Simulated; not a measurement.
# In3Tb, PBE +U: a self-consistent calculation at fixed positions

Program: an electronic-structure code (development build), plane waves with its own PAW datasets. The cell is strained, with displaced atoms. It was generated, and needn't be a real material.

## Input

Lengths are in Å, energies in eV and positions fractional. Keys for the starting density, mixing and convergence are left out.

```yaml
crystal:
  lattice:
    - [4.697819, 0.064027, -0.079499]
    - [0.064027, 4.674351, -0.041979]
    - [-0.079499, -0.041979, 4.643725]
  atoms:
    - { symbol: In, position: [0.031561, 0.482345, 0.471424], spin: 0.9 }
    - { symbol: In, position: [0.49853, 0.96382, 0.482783], spin: 0.9 }
    - { symbol: In, position: [0.526465, 0.487988, 0.983824], spin: 0.9 }
    - { symbol: Tb, position: [0.055248, 0.992024, 0.995706], spin: 0.9 }
kpoints:
  mp_grid: { grid: [4, 4, 4], shift: [0.5, 0.5, 0.0] }
magnetization:
  spin_polarized: true
scf:
  occupations: { method: fermi_dirac }
hamiltonian:
  pseudopotentials: { kind: paw }
  xc: pbe
  hubbard:
    projectors: all-electron-ortho-atomic
    sites: [{ species: Tb, l: f, u_eff: 6.64 }]
basis:
  ecutwfc: 420
```

## Result

- Free energy: -26738.3994 eV per cell, -6684.5999 eV per atom (its zero depends on the PAW datasets)
- Valence electrons: 58
- Spin: collinear
- Total spin moment of the cell: about 6.1 μB

Electrons near each atom are the smooth valence density's integral over a sphere (radii in Å: In 1.40, Tb 1.40). The spheres may overlap, only waves up to 11 Å⁻¹ are summed, and the values aren't ionic charges. The spin moments are the program's own, from other spheres that don't overlap.

| Atom | Electrons | Spin moment, μB |
|---|---|---|
| In 1 | 11.46 | -0.02 |
| In 2 | 11.47 | -0.01 |
| In 3 | 11.46 | -0.02 |
| Tb 4 | 16.71 | 6.08 |

Eigenvalues of the Hubbard occupation matrices (spin up; spin down):

- Tb 4 4f: 1.00 1.00 1.00 1.00 1.00 1.00 1.00; 0.00 0.00 0.00 0.00 0.00 0.00 1.00

Long-wave Fourier components of the smooth valence density, as its integral over the cell times exp(-iG·r), in electrons:

| h k l | d, Å | Re | Im |
|---|---|---|---|
| 1 0 0 | 4.694 | 3.86 | -5.51 |
| 0 1 0 | 4.673 | 4.62 | 1.13 |
| 0 0 1 | 4.641 | 4.97 | -1.47 |
| 1 0 -1 | 3.357 | 4.07 | -0.10 |
| 1 1 0 | 3.357 | 3.77 | -5.62 |
| 0 1 -1 | 3.322 | 4.10 | -1.03 |
| 1 -1 0 | 3.268 | 3.38 | -2.43 |
| 0 1 1 | 3.265 | 4.20 | -0.86 |
| 1 0 1 | 3.246 | 3.31 | -2.21 |
| 1 1 -1 | 2.769 | 30.7 | -5.69 |
| 1 -1 -1 | 2.687 | 28.3 | -11.9 |
| 1 1 1 | 2.674 | 29.8 | 0.22 |
| 1 -1 1 | 2.658 | 29.5 | -6.25 |
| 2 0 0 | 2.347 | 23.8 | -9.89 |

This state isn't known to be the ground state. An open f shell has many self-consistent states, and a run often ends in a higher one.
